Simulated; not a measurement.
# LuMnO3, a composed functional: a self-consistent calculation at fixed positions

Program: an electronic-structure code (development build), plane waves with its own PAW datasets. The cell is a known structure type with other elements put in, at an estimated volume. It was generated, and needn't be a real material.

## Input

Lengths are in Å, energies in eV and positions fractional. Keys for the starting density, mixing and convergence are left out.

```yaml
crystal:
  lattice:
    - [3.73654801, 0.0, 0.0]
    - [0.0, 3.73654801, 0.0]
    - [0.0, 0.0, 3.73654801]
  atoms:
    - { symbol: Lu, position: [0.0, 0.0, 0.0] }
    - { symbol: Mn, position: [0.5, 0.5, 0.5], spin: 4.5 }
    - { symbol: O, position: [0.5, 0.5, 0.0] }
    - { symbol: O, position: [0.0, 0.5, 0.5] }
    - { symbol: O, position: [0.5, 0.0, 0.5] }
kpoints:
  mp_grid: { grid: [3, 3, 3], shift: [0, 0, 0] }
magnetization:
  spin_polarized: true
scf:
  occupations: { method: fermi_dirac }
hamiltonian:
  pseudopotentials: { kind: paw }
  xc:
    exchange: pbe
    correlation: pbe
    exx: { coeff: 0.449, omega: 0.143 }
basis:
  ecutwfc: 420
```

## Result

The hybrid ran on the mesh above. Its free energy and density were then corrected to a 5×5×5 mesh, by adding the change that a PBE run showed between the two meshes.

- Free energy: -20335.7307 eV per cell, -4067.1461 eV per atom (its zero depends on the PAW datasets)
- Valence electrons: 58
- k-points at the start of the run: 4
- Spin: collinear
- Total spin moment of the cell: about 3.7 μB

Electrons near each atom are the smooth valence density's integral over a sphere (radii in Å: Lu 1.40, Mn 1.40, O 0.95). The spheres may overlap, only waves up to 11 Å⁻¹ are summed, and the values aren't ionic charges. The spin moments are the program's own, from other spheres that don't overlap.

| Atom | Electrons | Spin moment, μB |
|---|---|---|
| Lu 1 | 22.52 | 0.02 |
| Mn 2 | 16.35 | 3.42 |
| O 3 | 5.85 | -0.02 |
| O 4 | 5.85 | -0.02 |
| O 5 | 5.85 | -0.02 |

Long-wave Fourier components of the smooth valence density, as the integral over the cell of the density times exp(-iG·r), in electrons:

| h k l | d, Å | Re | Im |
|---|---|---|---|
| 0 0 1 | 3.736 | 2.46 | 0.00 |
| 0 1 0 | 3.736 | 2.46 | 0.00 |
| 1 0 0 | 3.736 | 2.46 | 0.00 |
| 0 1 1 | 2.642 | 21.1 | 0.00 |
| 0 1 -1 | 2.642 | 21.1 | 0.00 |
| 1 0 1 | 2.642 | 21.1 | 0.00 |
| 1 0 -1 | 2.642 | 21.1 | 0.00 |
| 1 1 0 | 2.642 | 21.1 | 0.00 |
| 1 -1 0 | 2.642 | 21.1 | 0.00 |
| 1 1 1 | 2.157 | 15.6 | 0.00 |
| 1 1 -1 | 2.157 | 15.6 | 0.00 |
| 1 -1 1 | 2.157 | 15.6 | 0.00 |
| 1 -1 -1 | 2.157 | 15.6 | 0.00 |
| 0 0 2 | 1.868 | 26.9 | 0.00 |

This state isn't known to be the ground state. The atoms' spin moments are those before the correction to the finer mesh.
